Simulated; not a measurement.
# In4Ni2S8, a composed functional: a self-consistent calculation at fixed positions

Program: an electronic-structure code (development build), plane waves with its own PAW datasets. The cell is a slab in vacuum. It was generated, and needn't be a real material.

## Input

Lengths are in Å, energies in eV and positions fractional. Keys for the starting density, mixing and convergence are left out.

```yaml
crystal:
  lattice:
    - [7.64596, 0.0, 0.0]
    - [3.537868, 6.412861, 0.0]
    - [0.0, 0.0, 22.25823066]
  atoms:
    - { symbol: In, position: [0.736614, 0.737848, 0.44865467] }
    - { symbol: In, position: [0.966964, 0.874199, 0.58117094] }
    - { symbol: In, position: [0.748483, 0.237949, 0.44435042] }
    - { symbol: In, position: [0.239846, 0.743431, 0.44500612] }
    - { symbol: Ni, position: [0.286621, 0.231593, 0.54905498] }
    - { symbol: Ni, position: [0.634595, 0.5308, 0.61811879] }
    - { symbol: S, position: [0.399974, 0.438794, 0.38188121] }
    - { symbol: S, position: [0.899472, 0.881265, 0.38874548] }
    - { symbol: S, position: [0.410767, 0.859051, 0.38409152] }
    - { symbol: S, position: [0.63639, 0.003901, 0.51910254] }
    - { symbol: S, position: [0.598858, 0.567089, 0.50684734] }
    - { symbol: S, position: [0.081282, 0.043418, 0.51434391] }
    - { symbol: S, position: [0.900919, 0.398922, 0.38982354] }
    - { symbol: S, position: [0.094028, 0.614286, 0.51945102] }
kpoints:
  mp_grid: { grid: [3, 3, 1], shift: [0.5, 0.0, 0.0] }
magnetization:
  spin_polarized: false
scf:
  occupations: { method: fermi_dirac }
  lower_state_search: "off"
hamiltonian:
  pseudopotentials: { kind: paw }
  xc: { exchange: r2scan, correlation: pbe }
efield:
  axis: 3
  dipole_correction: true
basis:
  ecutwfc: 500
```

## Result

- Free energy: -41376.2661 eV per cell, -2955.4476 eV per atom (its zero depends on the PAW datasets)
- Energy extrapolated to zero smearing: -41375.9244 eV per cell
- Valence electrons: 136
- k-points at the start of the run: 5
- Spin: not polarised

Electrons near each atom are the smooth valence density's integral over a sphere (radii in Å: In 1.40, Ni 1.38, S 1.32). The spheres may overlap, only waves up to 11 Å⁻¹ are summed, and the values aren't ionic charges.

| Atom | Electrons |
|---|---|
| In 1 | 11.71 |
| In 2 | 11.69 |
| In 3 | 11.45 |
| In 4 | 11.72 |
| Ni 5 | 16.95 |
| Ni 6 | 16.90 |
| S 7 | 5.12 |
| S 8 | 5.36 |
| S 9 | 5.21 |
| S 10 | 5.43 |
| S 11 | 5.43 |
| S 12 | 5.44 |
| S 13 | 5.25 |
| S 14 | 5.60 |

Long-wave Fourier components of the smooth valence density, as its integral over the cell times exp(-iG·r), in electrons:

| h k l | d, Å | Re | Im |
|---|---|---|---|
| 0 0 1 | 22.258 | -119 | -2.52 |
| 0 0 2 | 11.129 | 76.5 | 3.33 |
| 0 0 3 | 7.419 | -27.4 | -2.43 |
| 1 0 0 | 6.695 | -3.13 | 11.6 |
| 1 1 0 | 6.438 | 12.2 | -2.49 |
| 0 1 0 | 6.413 | -7.39 | 12.1 |
| 1 0 1 | 6.411 | 0.23 | -10.7 |
| 1 0 -1 | 6.411 | 2.33 | -5.64 |
| 1 1 1 | 6.185 | -4.91 | -1.46 |
| 1 1 -1 | 6.185 | -12.5 | 1.61 |
| 0 1 1 | 6.162 | 7.43 | -14.4 |
| 0 1 -1 | 6.162 | 0.07 | -4.82 |
| 1 0 2 | 5.737 | 1.06 | 2.68 |
| 1 0 -2 | 5.737 | 4.66 | -3.33 |

This state isn't known to be the ground state.
